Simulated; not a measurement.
# AgAsSe2, r2SCAN: a self-consistent calculation at fixed positions

Program: an electronic-structure code (development build), plane waves with its own PAW datasets. The cell is strained, with displaced atoms. It was generated, and needn't be a real material.

## Input

Lengths are in Å, energies in eV and positions fractional. Keys for the starting density, mixing and convergence are left out.

```yaml
crystal:
  lattice:
    - [3.959765, -4.4e-05, 8.8e-05]
    - [-1.979921, 3.429046, -6.3e-05]
    - [-1.979743, 1.142989, 6.869882]
  atoms:
    - { symbol: Ag, position: [0.513075, 0.56072, 0.472421] }
    - { symbol: As, position: [0.000912, 0.993011, 0.013262] }
    - { symbol: Se, position: [0.260718, 0.774156, 0.785028] }
    - { symbol: Se, position: [0.759986, 0.272237, 0.206159] }
kpoints:
  mp_grid: { grid: [5, 5, 3], shift: [0.5, 0.5, 0.5] }
magnetization:
  spin_polarized: false
scf:
  occupations: { method: fermi_dirac }
  lower_state_search: "off"
hamiltonian:
  pseudopotentials: { kind: paw }
  xc: r2scan
basis:
  ecutwfc: 500
```

## Result

- Free energy: -23424.7391 eV per cell, -5856.1848 eV per atom (its zero depends on the PAW datasets)
- Energy extrapolated to zero smearing: -23424.7376 eV per cell
- Valence electrons: 66
- k-points at the start of the run: 38
- Spin: not polarised

Electrons near each atom are the smooth valence density's integral over a sphere (radii in Å: Ag 1.40, As 1.40, Se 1.40). The spheres may overlap, only waves up to 11 Å⁻¹ are summed, and the values aren't ionic charges.

| Atom | Electrons |
|---|---|
| Ag 1 | 17.83 |
| As 2 | 13.77 |
| Se 3 | 14.89 |
| Se 4 | 15.03 |

Long-wave Fourier components of the smooth valence density, as the integral over the cell of the density times exp(-iG·r), in electrons:

| h k l | d, Å | Re | Im |
|---|---|---|---|
| 0 0 1 | 6.870 | 3.63 | -3.89 |
| 0 0 2 | 3.435 | 2.87 | 1.80 |
| 1 -1 -1 | 3.383 | -8.69 | -1.67 |
| 1 0 0 | 3.383 | -3.01 | 1.05 |
| 0 1 0 | 3.382 | -1.89 | 5.50 |
| 1 -1 0 | 3.254 | 0.39 | 1.60 |
| 1 0 -1 | 3.254 | 1.25 | -0.53 |
| 0 1 1 | 3.254 | 1.53 | -0.57 |
| 1 0 1 | 2.855 | 42.1 | -0.50 |
| 1 -1 -2 | 2.855 | 40.2 | 1.01 |
| 0 1 -1 | 2.855 | 40.0 | -8.76 |
| 1 -1 1 | 2.636 | -5.94 | -6.95 |
| 1 0 -2 | 2.636 | -10.7 | 7.35 |
| 0 1 2 | 2.636 | -11.9 | 0.14 |

This state isn't known to be the ground state.
